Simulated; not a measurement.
# NaO2Cu, PBE: a self-consistent calculation at fixed positions

Program: an electronic-structure code (development build), plane waves with its own PAW datasets. The cell is disordered. It was generated, and needn't be a real material.

## Input

Lengths are in Å, energies in eV and positions fractional. Keys for the starting density, mixing and convergence are left out.

```yaml
crystal:
  lattice:
    - [3.287448, -1.232772, -0.018294]
    - [-0.287344, 4.096271, -0.452959]
    - [0.334213, -0.300936, 3.734878]
  atoms:
    - { symbol: Na, position: [0.598975, 0.811295, 0.613842] }
    - { symbol: O, position: [0.761678, 0.5717, 0.043137] }
    - { symbol: O, position: [0.21728, 0.561887, 0.097934] }
    - { symbol: Cu, position: [0.289975, 0.117907, 0.208759] }
kpoints:
  mp_grid: { grid: [6, 5, 5], shift: [0.5, 0.5, 0.0] }
magnetization:
  spin_polarized: false
scf:
  occupations: { method: fermi_dirac, width: 0.0327 }
  lower_state_search: "off"
hamiltonian:
  pseudopotentials: { kind: paw }
  xc: pbe
basis:
  ecutwfc: 420
```

## Result

- Free energy: -9241.4208 eV per cell, -2310.3552 eV per atom (its zero depends on the PAW datasets)
- Energy extrapolated to zero smearing: -9241.4189 eV per cell
- Valence electrons: 40
- k-points at the start of the run: 75
- Spin: not polarised

Electrons near each atom are the smooth valence density's integral over a sphere (radii in Å: Na 1.40, O 0.95, Cu 1.40). The spheres may overlap, only waves up to 11 Å⁻¹ are summed, and the values aren't ionic charges.

| Atom | Electrons |
|---|---|
| Na 1 | 8.59 |
| O 2 | 5.54 |
| O 3 | 5.55 |
| Cu 4 | 18.48 |

Long-wave Fourier components of the smooth valence density, as its integral over the cell times exp(-iG·r), in electrons:

| h k l | d, Å | Re | Im |
|---|---|---|---|
| 0 1 0 | 3.711 | 5.34 | 0.05 |
| 0 0 1 | 3.689 | 7.29 | -14.6 |
| 1 0 0 | 3.197 | -8.06 | -10.4 |
| 1 -1 0 | 3.120 | 7.73 | -6.91 |
| 0 1 -1 | 2.865 | 5.89 | 1.39 |
| 1 -1 1 | 2.608 | -14.4 | -12.8 |
| 1 0 1 | 2.451 | -12.0 | -5.87 |
| 0 1 1 | 2.422 | -16.0 | -8.91 |
| 1 0 -1 | 2.382 | 19.1 | -4.65 |
| 1 -1 -1 | 2.206 | 13.5 | -3.70 |
| 1 1 0 | 2.049 | -15.3 | -8.99 |
| 1 -2 0 | 1.989 | 16.3 | -2.74 |
| 1 -2 1 | 1.915 | -5.79 | -8.57 |
| 0 2 0 | 1.855 | 0.75 | -11.1 |

This state isn't known to be the ground state.
